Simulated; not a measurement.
# Br8Pb4, PBE: a self-consistent calculation at fixed positions

Program: an electronic-structure code (development build), plane waves with its own PAW datasets. The cell is strained, with displaced atoms. It was generated, and needn't be a real material.

## Input

Lengths are in Å, energies in eV and positions fractional. Keys for the starting density, mixing and convergence are left out.

```yaml
crystal:
  lattice:
    - [7.895807, 0.018627, -0.035726]
    - [0.022051, 9.277825, -0.011323]
    - [-0.020977, -0.005616, 4.63173]
  atoms:
    - { symbol: Br, position: [0.840231, 0.05018, 0.266044] }
    - { symbol: Br, position: [0.174303, 0.918885, 0.798839] }
    - { symbol: Br, position: [0.352987, 0.409921, 0.282502] }
    - { symbol: Br, position: [0.647557, 0.52568, 0.740769] }
    - { symbol: Br, position: [0.475965, 0.841697, 0.242277] }
    - { symbol: Br, position: [0.504625, 0.136497, 0.675006] }
    - { symbol: Br, position: [0.960787, 0.667308, 0.245973] }
    - { symbol: Br, position: [0.028948, 0.328003, 0.692091] }
    - { symbol: Pb, position: [0.249934, 0.127027, 0.274513] }
    - { symbol: Pb, position: [0.694652, 0.88362, 0.77809] }
    - { symbol: Pb, position: [0.748435, 0.40953, 0.278572] }
    - { symbol: Pb, position: [0.18769, 0.59444, 0.762072] }
kpoints:
  mp_grid: { grid: [3, 2, 4], shift: [0.0, 0.0, 0.5] }
magnetization:
  spin_polarized: false
scf:
  occupations: { method: fermi_dirac }
  lower_state_search: "off"
hamiltonian:
  pseudopotentials: { kind: paw }
  xc: pbe
basis:
  ecutwfc: 420
```

## Result

- Free energy: -69899.4491 eV per cell, -5824.9541 eV per atom (its zero depends on the PAW datasets)
- Energy extrapolated to zero smearing: -69899.4491 eV per cell
- Valence electrons: 112
- k-points at the start of the run: 12
- Spin: not polarised

Electrons near each atom are the smooth valence density's integral over a sphere (radii in Å: Br 1.40, Pb 1.40). The spheres may overlap, only waves up to 11 Å⁻¹ are summed, and the values aren't ionic charges.

| Atom | Electrons |
|---|---|
| Br 1 | 6.08 |
| Br 2 | 6.10 |
| Br 3 | 6.14 |
| Br 4 | 6.22 |
| Br 5 | 6.11 |
| Br 6 | 6.14 |
| Br 7 | 6.08 |
| Br 8 | 6.11 |
| Pb 9 | 11.86 |
| Pb 10 | 11.85 |
| Pb 11 | 11.94 |
| Pb 12 | 11.82 |

Long-wave Fourier components of the smooth valence density, as the integral over the cell of the density times exp(-iG·r), in electrons:

| h k l | d, Å | Re | Im |
|---|---|---|---|
| 0 1 0 | 9.278 | -1.36 | -1.19 |
| 1 0 0 | 7.896 | -1.08 | -0.43 |
| 1 1 0 | 6.027 | -10.9 | -1.02 |
| 1 -1 0 | 5.999 | -3.36 | -2.82 |
| 0 2 0 | 4.639 | 14.4 | 3.53 |
| 0 0 1 | 4.632 | -4.68 | -0.89 |
| 0 1 -1 | 4.148 | 18.2 | 8.30 |
| 0 1 1 | 4.140 | -13.6 | 7.54 |
| 1 0 -1 | 4.011 | -0.33 | -0.42 |
| 1 2 0 | 4.008 | -24.7 | -2.78 |
| 1 -2 0 | 3.991 | 21.2 | 12.2 |
| 1 0 1 | 3.979 | 2.56 | 0.10 |
| 2 0 0 | 3.948 | -23.1 | -10.8 |
| 1 1 -1 | 3.688 | 16.3 | 4.74 |

This state isn't known to be the ground state.
